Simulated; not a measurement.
# ClTe2O4Tb, PBE: a self-consistent calculation at fixed positions

Program: an electronic-structure code (development build), plane waves with its own PAW datasets. The cell is a slab in vacuum. It was generated, and needn't be a real material.

## Input

Lengths are in Å, energies in eV and positions fractional. Keys for the starting density, mixing and convergence are left out.

```yaml
crystal:
  lattice:
    - [9.033924, 0.0, 0.0]
    - [0.026557, 3.889189, 0.0]
    - [0.0, 0.0, 14.323565]
  atoms:
    - { symbol: Cl, position: [0.494019, 0.992709, 0.201971] }
    - { symbol: Te, position: [0.711318, 0.478257, 0.051968] }
    - { symbol: Te, position: [0.285259, 0.530643, 0.069358] }
    - { symbol: O, position: [0.851185, 0.389074, 0.198535] }
    - { symbol: O, position: [0.85102, 0.998559, 0.063899] }
    - { symbol: O, position: [0.119541, 0.48717, 0.193472] }
    - { symbol: O, position: [0.160164, 0.970775, 0.06084] }
    - { symbol: Tb, position: [0.013341, 0.96682, 0.204356] }
kpoints:
  mp_grid: { grid: [2, 5, 1], shift: [0.5, 0.5, 0.0] }
magnetization:
  spin_polarized: false
scf:
  occupations: { method: fermi_dirac }
  lower_state_search: "off"
hamiltonian:
  pseudopotentials: { kind: paw }
  xc: pbe
basis:
  ecutwfc: 420
```

## Result

- Free energy: -27244.4149 eV per cell, -3405.5519 eV per atom (its zero depends on the PAW datasets)
- Energy extrapolated to zero smearing: -27243.9794 eV per cell
- Valence electrons: 82
- k-points at the start of the run: 5
- Spin: not polarised

Electrons near each atom are the smooth valence density's integral over a sphere (radii in Å: Cl 1.28, Te 1.40, O 0.95, Tb 1.40). The spheres may overlap, only waves up to 11 Å⁻¹ are summed, and the values aren't ionic charges.

| Atom | Electrons |
|---|---|
| Cl 1 | 6.04 |
| Te 2 | 13.71 |
| Te 3 | 13.81 |
| O 4 | 5.45 |
| O 5 | 5.43 |
| O 6 | 5.60 |
| O 7 | 5.53 |
| Tb 8 | 16.98 |

Long-wave Fourier components of the smooth valence density, as its integral over the cell times exp(-iG·r), in electrons:

| h k l | d, Å | Re | Im |
|---|---|---|---|
| 0 0 1 | 14.324 | 50.9 | -51.5 |
| 1 0 0 | 9.034 | 18.5 | -1.21 |
| 1 0 1 | 7.641 | 3.37 | -17.5 |
| 1 0 -1 | 7.641 | 7.91 | 17.3 |
| 0 0 2 | 7.162 | -0.03 | -47.6 |
| 1 0 2 | 5.612 | -16.7 | -8.14 |
| 1 0 -2 | 5.612 | -11.3 | 12.5 |
| 0 0 3 | 4.774 | -10.8 | -13.1 |
| 2 0 0 | 4.517 | -6.95 | -2.45 |
| 2 0 1 | 4.308 | -19.3 | -9.20 |
| 2 0 -1 | 4.308 | -16.2 | 6.74 |
| 1 0 3 | 4.221 | -14.3 | 13.1 |
| 1 0 -3 | 4.221 | -11.3 | -5.54 |
| 0 1 0 | 3.889 | -3.04 | 0.89 |

This state isn't known to be the ground state.
